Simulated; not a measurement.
# Sn2Si4W4, a composed functional: a self-consistent calculation at fixed positions

Program: an electronic-structure code (development build), plane waves with its own PAW datasets. The cell is a known structure type with other elements put in, then strained and with its atoms displaced. It was generated, and needn't be a real material.

## Input

Lengths are in Å, energies in eV and positions fractional. Keys for the starting density, mixing and convergence are left out.

```yaml
crystal:
  lattice:
    - [6.657064, -0.057017, 0.017413]
    - [-0.057017, 6.754868, -0.026511]
    - [0.010878, -0.016561, 4.285258]
  atoms:
    - { symbol: Sn, position: [0.017078, 0.971085, 0.050983] }
    - { symbol: Sn, position: [0.525521, 0.513888, 0.007283] }
    - { symbol: Si, position: [0.359369, 0.855973, 0.007123] }
    - { symbol: Si, position: [0.138183, 0.377699, 0.051195] }
    - { symbol: Si, position: [0.609969, 0.148567, 0.054298] }
    - { symbol: Si, position: [0.865367, 0.652147, 0.020326] }
    - { symbol: W, position: [0.1506, 0.676502, 0.475234] }
    - { symbol: W, position: [0.338421, 0.187494, 0.480183] }
    - { symbol: W, position: [0.835431, 0.309639, 0.468604] }
    - { symbol: W, position: [0.667758, 0.817828, 0.519978] }
kpoints:
  mp_grid: { grid: [3, 3, 4], shift: [0.5, 0.5, 0.5] }
magnetization:
  spin_polarized: false
scf:
  occupations: { method: fermi_dirac }
  lower_state_search: "off"
hamiltonian:
  pseudopotentials: { kind: paw }
  xc: { exchange: { b88: 0.78, slater: 0.22 }, correlation: vwn5 }
basis:
  ecutwfc: 420
```

## Result

- Free energy: -56368.1738 eV per cell, -5636.8174 eV per atom (its zero depends on the PAW datasets)
- Energy extrapolated to zero smearing: -56367.9981 eV per cell
- Valence electrons: 100
- k-points at the start of the run: 18
- Spin: not polarised

Electrons near each atom are the smooth valence density's integral over a sphere (radii in Å: Sn 1.40, Si 1.40, W 1.40). The spheres may overlap, only waves up to 11 Å⁻¹ are summed, and the values aren't ionic charges.

| Atom | Electrons |
|---|---|
| Sn 1 | 12.53 |
| Sn 2 | 12.50 |
| Si 3 | 3.51 |
| Si 4 | 3.40 |
| Si 5 | 3.49 |
| Si 6 | 3.68 |
| W 7 | 12.21 |
| W 8 | 12.16 |
| W 9 | 12.13 |
| W 10 | 12.12 |

Long-wave Fourier components of the smooth valence density, as its integral over the cell times exp(-iG·r), in electrons:

| h k l | d, Å | Re | Im |
|---|---|---|---|
| 0 1 0 | 6.754 | -0.60 | 3.02 |
| 1 0 0 | 6.656 | 0.71 | 1.00 |
| 1 -1 0 | 4.782 | 8.84 | -4.44 |
| 1 1 0 | 4.701 | 7.75 | 0.51 |
| 0 0 1 | 4.285 | -10.9 | -9.20 |
| 0 1 -1 | 3.631 | 1.90 | 4.17 |
| 1 0 1 | 3.611 | -2.88 | -4.46 |
| 0 1 1 | 3.606 | -3.14 | 2.06 |
| 1 0 -1 | 3.595 | 0.62 | 3.94 |
| 0 2 0 | 3.377 | -6.54 | 1.10 |
| 2 0 0 | 3.328 | 2.39 | -4.98 |
| 1 -1 1 | 3.206 | 18.2 | -2.95 |
| 1 -1 -1 | 3.177 | 22.6 | -3.49 |
| 1 1 -1 | 3.170 | 20.7 | 1.41 |

This state isn't known to be the ground state.
